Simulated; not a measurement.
# KBrO3YbCoGa5, r2SCAN: a self-consistent calculation at fixed positions

Program: an electronic-structure code (development build), plane waves with its own PAW datasets. The cell is a stack of two films. It was generated, and needn't be a real material.

## Input

Lengths are in Å, energies in eV and positions fractional. Keys for the starting density, mixing and convergence are left out.

```yaml
crystal:
  lattice:
    - [4.244959, 0.023752, 0.001874]
    - [0.128005, -4.225547, 0.037184]
    - [0.005048, -0.100084, 11.246907]
  atoms:
    - { symbol: K, position: [0.342087, 0.362556, 0.271526] }
    - { symbol: Br, position: [0.766135, 0.817926, 0.091081] }
    - { symbol: O, position: [0.903877, 0.894853, 0.323869] }
    - { symbol: O, position: [0.903002, 0.436223, 0.11154] }
    - { symbol: O, position: [0.42572, 0.941106, 0.098334] }
    - { symbol: Yb, position: [0.411303, 0.046386, 0.660317] }
    - { symbol: Co, position: [0.350698, 0.12722, 0.907882] }
    - { symbol: Ga, position: [0.866483, 0.584302, 0.631325] }
    - { symbol: Ga, position: [0.324033, 0.588944, 0.820758] }
    - { symbol: Ga, position: [0.884961, 0.088825, 0.820969] }
    - { symbol: Ga, position: [0.369507, 0.625894, 0.483107] }
    - { symbol: Ga, position: [0.890272, 0.123988, 0.475599] }
kpoints:
  mp_grid: { grid: [4, 4, 2], shift: [0.5, 0.0, 0.0] }
magnetization:
  spin_polarized: false
scf:
  occupations: { method: fermi_dirac }
  lower_state_search: standard
hamiltonian:
  pseudopotentials: { kind: paw }
  xc: r2scan
basis:
  ecutwfc: 500
```

## Result

- Free energy: -43922.0989 eV per cell, -3660.1749 eV per atom (its zero depends on the PAW datasets)
- Energy extrapolated to zero smearing: -43921.9969 eV per cell
- Valence electrons: 140
- k-points at the start of the run: 16
- Spin: not polarised

Electrons near each atom are the smooth valence density's integral over a sphere (radii in Å: K 1.40, Br 1.40, O 0.95, Yb 1.40, Co 1.39, Ga 1.40). The spheres may overlap, only waves up to 11 Å⁻¹ are summed, and the values aren't ionic charges.

| Atom | Electrons |
|---|---|
| K 1 | 7.93 |
| Br 2 | 7.88 |
| O 3 | 5.51 |
| O 4 | 5.68 |
| O 5 | 5.92 |
| Yb 6 | 22.37 |
| Co 7 | 16.87 |
| Ga 8 | 12.16 |
| Ga 9 | 12.31 |
| Ga 10 | 12.26 |
| Ga 11 | 11.98 |
| Ga 12 | 12.11 |

Long-wave Fourier components of the smooth valence density, as its integral over the cell times exp(-iG·r), in electrons:

| h k l | d, Å | Re | Im |
|---|---|---|---|
| 0 0 1 | 11.246 | -10.2 | 32.9 |
| 0 0 2 | 5.623 | -1.78 | -1.61 |
| 1 0 0 | 4.244 | -12.8 | -15.1 |
| 0 1 0 | 4.226 | 21.5 | -8.51 |
| 0 1 1 | 3.979 | 10.8 | 6.38 |
| 1 0 1 | 3.971 | 7.53 | -18.1 |
| 1 0 -1 | 3.970 | -15.7 | 5.22 |
| 0 1 -1 | 3.933 | -0.90 | -20.7 |
| 0 0 3 | 3.748 | -11.6 | 3.75 |
| 0 1 2 | 3.407 | 10.4 | 5.40 |
| 1 0 2 | 3.388 | 14.3 | 8.52 |
| 1 0 -2 | 3.387 | -11.1 | -1.52 |
| 0 1 -2 | 3.350 | -11.5 | -1.38 |
| 1 1 0 | 3.032 | -9.97 | 0.36 |

This state isn't known to be the ground state.
